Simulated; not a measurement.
# Nb2, a composed functional: a self-consistent calculation at fixed positions

Program: an electronic-structure code (development build), plane waves with its own PAW datasets. The cell is a known structure type with other elements put in, then strained and with its atoms displaced. It was generated, and needn't be a real material.

## Input

Lengths are in Å, energies in eV and positions fractional. Keys for the starting density, mixing and convergence are left out.

```yaml
crystal:
  lattice:
    - [2.997005, 0.009252, 0.017012]
    - [-1.49049, 2.596655, -0.005879]
    - [0.026594, 0.004741, 4.656781]
  atoms:
    - { symbol: Nb, position: [0.334681, 0.663957, 0.255029], spin: 1.0 }
    - { symbol: Nb, position: [0.676296, 0.354456, 0.73403], spin: 1.0 }
kpoints:
  mp_grid: { grid: [7, 7, 4], shift: [0.0, 0.0, 0.0] }
magnetization:
  spin_polarized: true
scf:
  occupations: { method: fermi_dirac }
hamiltonian:
  pseudopotentials: { kind: paw }
  xc: { exchange: { rpbe: 0.12, b88: 0.88 }, correlation: pbe }
basis:
  ecutwfc: 420
```

## Result

- Free energy: -9131.4990 eV per cell, -4565.7495 eV per atom (its zero depends on the PAW datasets)
- Energy extrapolated to zero smearing: -9131.4438 eV per cell
- Valence electrons: 26
- k-points at the start of the run: 99
- Spin: collinear, with every site's spin moment under 0.01 μB

Electrons near each atom are the smooth valence density's integral over a sphere (radii in Å: Nb 1.40). The spheres may overlap, only waves up to 11 Å⁻¹ are summed, and the values aren't ionic charges.

| Atom | Electrons |
|---|---|
| Nb 1 | 11.51 |
| Nb 2 | 11.51 |

Long-wave Fourier components of the smooth valence density, as its integral over the cell times exp(-iG·r), in electrons:

| h k l | d, Å | Re | Im |
|---|---|---|---|
| 0 0 1 | 4.657 | -1.29 | -0.04 |
| 1 0 0 | 2.604 | -5.47 | 0.19 |
| 0 1 0 | 2.601 | -6.44 | 0.37 |
| 1 -1 0 | 2.590 | -5.20 | -0.12 |
| 0 0 2 | 2.328 | -9.48 | -0.65 |
| 1 0 1 | 2.283 | -7.87 | 0.00 |
| 0 1 1 | 2.273 | 7.98 | -0.19 |
| 1 -1 1 | 2.272 | 8.48 | 0.49 |
| 0 1 -1 | 2.269 | -7.22 | 0.67 |
| 1 0 -1 | 2.262 | 8.32 | -0.57 |
| 1 -1 -1 | 2.255 | -7.81 | 0.09 |
| 1 0 2 | 1.745 | 3.30 | 0.11 |
| 1 -1 2 | 1.739 | 1.91 | 0.18 |
| 0 1 2 | 1.737 | 2.53 | 0.03 |

This state isn't known to be the ground state.
